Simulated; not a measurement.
# CsBi3, PBE with spin-orbit coupling: a self-consistent calculation at fixed positions

Program: an electronic-structure code (development build), plane waves with its own PAW datasets. The cell is a known structure type with other elements put in, then strained and with its atoms displaced. It was generated, and needn't be a real material.

## Input

Lengths are in Å, energies in eV and positions fractional. Keys for the starting density, mixing and convergence are left out.

```yaml
crystal:
  lattice:
    - [5.228716, -0.108449, -0.04184]
    - [-0.108449, 5.035048, -0.006293]
    - [-0.04184, -0.006293, 4.986636]
  atoms:
    - { symbol: Cs, position: [0.075877, 0.957491, 0.047548] }
    - { symbol: Bi, position: [0.978218, 0.462109, 0.444311] }
    - { symbol: Bi, position: [0.489645, 0.017218, 0.508354] }
    - { symbol: Bi, position: [0.422177, 0.50762, 0.040803] }
kpoints:
  mp_grid: { grid: [4, 4, 4], shift: [0.5, 0.0, 0.0] }
magnetization:
  noncollinear: true
  spin_orbit: true
scf:
  occupations: { method: fermi_dirac }
hamiltonian:
  pseudopotentials: { kind: paw_fr }
  xc: pbe
basis:
  ecutwfc: 420
```

## Result

- Free energy: -42988.6467 eV per cell, -10747.1617 eV per atom (its zero depends on the PAW datasets)
- Energy extrapolated to zero smearing: -42988.6067 eV per cell
- Valence electrons: 54
- k-points at the start of the run: 32
- Spin: spinor wavefunctions, with every site's spin moment under 0.01 μB

Electrons near each atom are the smooth valence density's integral over a sphere (radii in Å: Cs 1.40, Bi 1.40). The spheres may overlap, only waves up to 11 Å⁻¹ are summed, and the values aren't ionic charges.

| Atom | Electrons |
|---|---|
| Cs 1 | 6.86 |
| Bi 2 | 12.89 |
| Bi 3 | 12.86 |
| Bi 4 | 12.91 |

Long-wave Fourier components of the smooth valence density, as its integral over the cell times exp(-iG·r), in electrons:

| h k l | d, Å | Re | Im |
|---|---|---|---|
| 1 0 0 | 5.225 | -5.16 | -7.49 |
| 0 1 0 | 5.032 | -5.67 | -1.90 |
| 0 0 1 | 4.986 | -5.67 | -8.02 |
| 1 -1 0 | 3.703 | -7.68 | 1.39 |
| 1 0 -1 | 3.637 | -2.79 | -4.05 |
| 1 0 1 | 3.578 | -5.18 | -9.22 |
| 1 1 0 | 3.550 | -5.67 | 0.14 |
| 0 1 -1 | 3.547 | -5.78 | -0.33 |
| 0 1 1 | 3.536 | -6.32 | 9.27 |
| 1 -1 -1 | 2.987 | 22.9 | 2.67 |
| 1 -1 1 | 2.960 | 24.2 | 2.57 |
| 1 1 -1 | 2.910 | 23.9 | 5.41 |
| 1 1 1 | 2.874 | 22.9 | 4.39 |
| 2 0 0 | 2.612 | 18.1 | 6.54 |

This state isn't known to be the ground state.
